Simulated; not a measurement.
# HfNi, PBE0: a self-consistent calculation at fixed positions

Program: an electronic-structure code (development build), plane waves with its own PAW datasets. The cell is a known structure type with other elements put in, at an estimated volume. It was generated, and needn't be a real material.

## Input

Lengths are in Å, energies in eV and positions fractional. Keys for the starting density, mixing and convergence are left out.

```yaml
crystal:
  lattice:
    - [2.830613, 0.0, 0.0]
    - [0.0, 2.830613, 0.0]
    - [0.0, 0.0, 4.002865]
  atoms:
    - { symbol: Hf, position: [0.0, 0.0, 0.0] }
    - { symbol: Ni, position: [0.5, 0.5, 0.5] }
kpoints:
  mp_grid: { grid: [4, 4, 3], shift: [0, 0, 0] }
magnetization:
  spin_polarized: false
scf:
  occupations: { method: methfessel_paxton, width: 0.0112 }
hamiltonian:
  pseudopotentials: { kind: paw }
  xc: pbe0
basis:
  ecutwfc: 420
```

## Result

The hybrid ran on the mesh above. Its free energy and density were then corrected to a 6×6×5 mesh, by adding the change that a PBE run showed between the two meshes.

- Free energy: -21557.1604 eV per cell, -10778.5802 eV per atom (its zero depends on the PAW datasets)
- Valence electrons: 44
- k-points at the start of the run: 12
- Spin: not polarised

Electrons near each atom are the smooth valence density's integral over a sphere (radii in Å: Hf 1.40, Ni 1.38). The spheres may overlap, only waves up to 11 Å⁻¹ are summed, and the values aren't ionic charges.

| Atom | Electrons |
|---|---|
| Hf 1 | 24.08 |
| Ni 2 | 17.72 |

Long-wave Fourier components of the smooth valence density, as the integral over the cell of the density times exp(-iG·r), in electrons:

| h k l | d, Å | Re | Im |
|---|---|---|---|
| 0 0 1 | 4.003 | 5.03 | 0.00 |
| 0 1 0 | 2.831 | 3.33 | 0.00 |
| 1 0 0 | 2.831 | 3.33 | 0.00 |
| 0 1 1 | 2.311 | 25.8 | 0.00 |
| 0 1 -1 | 2.311 | 25.8 | 0.00 |
| 1 0 1 | 2.311 | 25.8 | 0.00 |
| 1 0 -1 | 2.311 | 25.8 | 0.00 |
| 1 1 0 | 2.002 | 22.6 | 0.00 |
| 1 -1 0 | 2.002 | 22.6 | 0.00 |
| 0 0 2 | 2.001 | 22.6 | 0.00 |
| 1 1 1 | 1.790 | 1.07 | 0.00 |
| 1 1 -1 | 1.790 | 1.07 | 0.00 |
| 1 -1 1 | 1.790 | 1.07 | 0.00 |
| 1 -1 -1 | 1.790 | 1.07 | 0.00 |

A later search on this cell and these settings reached a state 23 meV per atom lower, so the state above isn't the ground state. Spin polarisation was switched off, and a magnetic state may lie much lower.
